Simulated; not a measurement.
# Cd2O2, ωPBEh: a self-consistent calculation at fixed positions

Program: an electronic-structure code (development build), plane waves with its own PAW datasets. The cell is a known structure type with other elements put in, then strained and with its atoms displaced. It was generated, and needn't be a real material.

## Input

Lengths are in Å, energies in eV and positions fractional. Keys for the starting density, mixing and convergence are left out.

```yaml
crystal:
  lattice:
    - [1.950883, 3.259975, 0.064347]
    - [-1.813075, 3.180411, 0.033059]
    - [0.049971, 0.089816, 5.980631]
  atoms:
    - { symbol: Cd, position: [0.35675, 0.332732, 0.981934] }
    - { symbol: Cd, position: [0.622989, 0.667678, 0.524342] }
    - { symbol: O, position: [0.376183, 0.355707, 0.38592] }
    - { symbol: O, position: [0.674843, 0.749, 0.867745] }
kpoints:
  mp_grid: { grid: [4, 4, 2], shift: [0, 0, 0] }
magnetization:
  spin_polarized: false
scf:
  occupations: { method: fermi_dirac, width: 0.0778 }
hamiltonian:
  pseudopotentials: { kind: paw }
  xc: wpbeh
basis:
  ecutwfc: 420
```

## Result

The hybrid ran on the mesh above. Its free energy and density were then corrected to a 5×6×3 mesh, by adding the change that a PBE run showed between the two meshes.

- Free energy: -17643.8283 eV per cell, -4410.9571 eV per atom (its zero depends on the PAW datasets)
- Valence electrons: 52
- k-points at the start of the run: 20
- Spin: not polarised

Electrons near each atom are the smooth valence density's integral over a sphere (radii in Å: Cd 1.40, O 0.95). The spheres may overlap, only waves up to 11 Å⁻¹ are summed, and the values aren't ionic charges.

| Atom | Electrons |
|---|---|
| Cd 1 | 18.70 |
| Cd 2 | 18.83 |
| O 3 | 5.59 |
| O 4 | 5.66 |

Long-wave Fourier components of the smooth valence density, as its integral over the cell times exp(-iG·r), in electrons:

| h k l | d, Å | Re | Im |
|---|---|---|---|
| 0 0 1 | 5.978 | -0.44 | 5.12 |
| 1 0 0 | 3.308 | -24.7 | -0.29 |
| 1 1 0 | 3.217 | -13.5 | 2.01 |
| 0 1 0 | 3.189 | -16.8 | 1.04 |
| 0 0 2 | 2.989 | 26.1 | 8.05 |
| 1 0 1 | 2.931 | -3.04 | -16.2 |
| 1 1 1 | 2.869 | 1.14 | 16.3 |
| 1 0 -1 | 2.860 | 7.32 | -12.4 |
| 0 1 1 | 2.815 | -4.00 | -16.7 |
| 0 1 -1 | 2.812 | 7.82 | -16.7 |
| 1 1 -1 | 2.799 | -8.59 | 23.1 |
| 1 0 2 | 2.251 | -10.5 | -4.84 |
| 1 1 2 | 2.223 | -13.2 | -3.10 |
| 1 0 -2 | 2.187 | -16.9 | 1.44 |

This state isn't known to be the ground state.
